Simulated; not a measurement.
# Si2Ir2La, a composed functional: a self-consistent calculation at fixed positions

Program: an electronic-structure code (development build), plane waves with its own PAW datasets. The cell is strained, with displaced atoms. It was generated, and needn't be a real material.

## Input

Lengths are in Å, energies in eV and positions fractional. Keys for the starting density, mixing and convergence are left out.

```yaml
crystal:
  lattice:
    - [0.139904, 4.18492, 0.095061]
    - [4.28308, 0.139904, -0.008603]
    - [2.222259, 2.043435, -5.067527]
  atoms:
    - { symbol: Si, position: [0.359491, 0.348651, 0.243665] }
    - { symbol: Si, position: [0.631879, 0.651049, 0.744906] }
    - { symbol: Ir, position: [0.759722, 0.24529, 0.48642] }
    - { symbol: Ir, position: [0.248655, 0.747681, 0.476501] }
    - { symbol: La, position: [0.033695, 0.030726, 0.979474] }
kpoints:
  mp_grid: { grid: [5, 5, 4], shift: [0.0, 0.0, 0.5] }
magnetization:
  spin_polarized: false
scf:
  occupations: { method: fermi_dirac }
  lower_state_search: "off"
hamiltonian:
  pseudopotentials: { kind: paw }
  xc: { exchange: r2scan, correlation: pbe }
basis:
  ecutwfc: 500
```

## Result

- Free energy: -31440.4168 eV per cell, -6288.0834 eV per atom (its zero depends on the PAW datasets)
- Energy extrapolated to zero smearing: -31440.3777 eV per cell
- Valence electrons: 53
- k-points at the start of the run: 50
- Spin: not polarised

Electrons near each atom are the smooth valence density's integral over a sphere (radii in Å: Si 1.40, Ir 1.40, La 1.40). The spheres may overlap, only waves up to 11 Å⁻¹ are summed, and the values aren't ionic charges.

| Atom | Electrons |
|---|---|
| Si 1 | 3.87 |
| Si 2 | 3.71 |
| Ir 3 | 16.13 |
| Ir 4 | 16.12 |
| La 5 | 8.23 |

Long-wave Fourier components of the smooth valence density, as its integral over the cell times exp(-iG·r), in electrons:

| h k l | d, Å | Re | Im |
|---|---|---|---|
| 0 0 1 | 5.107 | -20.4 | -2.31 |
| 0 1 1 | 3.953 | 3.29 | -0.42 |
| 0 1 0 | 3.935 | 3.71 | -1.13 |
| 1 0 0 | 3.929 | 4.07 | -1.33 |
| 1 0 1 | 3.803 | 1.25 | -0.80 |
| 1 1 1 | 3.091 | -14.2 | -3.31 |
| 1 -1 0 | 2.893 | -13.7 | 0.93 |
| 1 0 -1 | 2.700 | 4.12 | -1.09 |
| 1 1 0 | 2.680 | 20.2 | -1.32 |
| 0 1 2 | 2.672 | 3.05 | 0.02 |
| 0 1 -1 | 2.655 | 3.40 | -0.97 |
| 1 1 2 | 2.610 | 19.9 | 3.48 |
| 1 0 2 | 2.581 | 5.32 | 0.55 |
| 1 -1 -1 | 2.557 | 19.3 | -3.15 |

This state isn't known to be the ground state.
